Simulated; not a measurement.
# Ir4Th2, PBE: a self-consistent calculation at fixed positions

Program: an electronic-structure code (development build), plane waves with its own PAW datasets. The cell matches entry 1538761 of the Crystallography Open Database, at 0.977 times its volume per atom.

## Input

Lengths are in Å, energies in eV and positions fractional. Keys for the starting density, mixing and convergence are left out.

```yaml
crystal:
  lattice:
    - [0.0, 3.791236, 3.791236]
    - [3.791236, 0.0, 3.791236]
    - [3.791236, 3.791236, 0.0]
  atoms:
    - { symbol: Ir, position: [0.625, 0.625, 0.625] }
    - { symbol: Ir, position: [0.125, 0.625, 0.625] }
    - { symbol: Ir, position: [0.625, 0.625, 0.125] }
    - { symbol: Ir, position: [0.625, 0.125, 0.625] }
    - { symbol: Th, position: [0.0, 0.0, 0.0] }
    - { symbol: Th, position: [0.25, 0.25, 0.25] }
kpoints:
  mp_grid: { grid: [4, 4, 4], shift: [0.0, 0.0, 0.0] }
magnetization:
  spin_polarized: false
scf:
  occupations: { method: fermi_dirac }
  lower_state_search: "off"
hamiltonian:
  pseudopotentials: { kind: paw }
  xc: pbe
basis:
  ecutwfc: 420
```

## Result

- Free energy: -74213.3078 eV per cell, -12368.8846 eV per atom (its zero depends on the PAW datasets)
- Energy extrapolated to zero smearing: -74213.2181 eV per cell
- Valence electrons: 92
- k-points at the start of the run: 8
- Spin: not polarised

Electrons near each atom are the smooth valence density's integral over a sphere (radii in Å: Ir 1.40, Th 1.40). The spheres may overlap, only waves up to 11 Å⁻¹ are summed, and the values aren't ionic charges.

| Atom | Electrons |
|---|---|
| Ir 1 | 16.23 |
| Ir 2 | 16.23 |
| Ir 3 | 16.23 |
| Ir 4 | 16.23 |
| Th 5 | 8.75 |
| Th 6 | 8.75 |

Long-wave Fourier components of the smooth valence density, as its integral over the cell times exp(-iG·r), in electrons:

| h k l | d, Å | Re | Im |
|---|---|---|---|
| 0 0 1 | 4.378 | -11.7 | 11.7 |
| 0 1 0 | 4.378 | -11.7 | 11.7 |
| 1 0 0 | 4.378 | -11.7 | 11.7 |
| 1 1 1 | 4.378 | -11.7 | -11.7 |
| 0 1 -1 | 2.681 | 5.73 | 0.00 |
| 1 0 -1 | 2.681 | 5.73 | 0.00 |
| 1 1 2 | 2.681 | 5.73 | 0.00 |
| 1 2 1 | 2.681 | 5.73 | 0.00 |
| 1 -1 0 | 2.681 | 5.73 | 0.00 |
| 2 1 1 | 2.681 | 5.73 | 0.00 |
| 0 1 2 | 2.286 | 11.9 | 11.9 |
| 0 2 1 | 2.286 | 11.9 | 11.9 |
| 1 0 2 | 2.286 | 11.9 | 11.9 |
| 1 1 -1 | 2.286 | 11.9 | -11.9 |

This state isn't known to be the ground state.
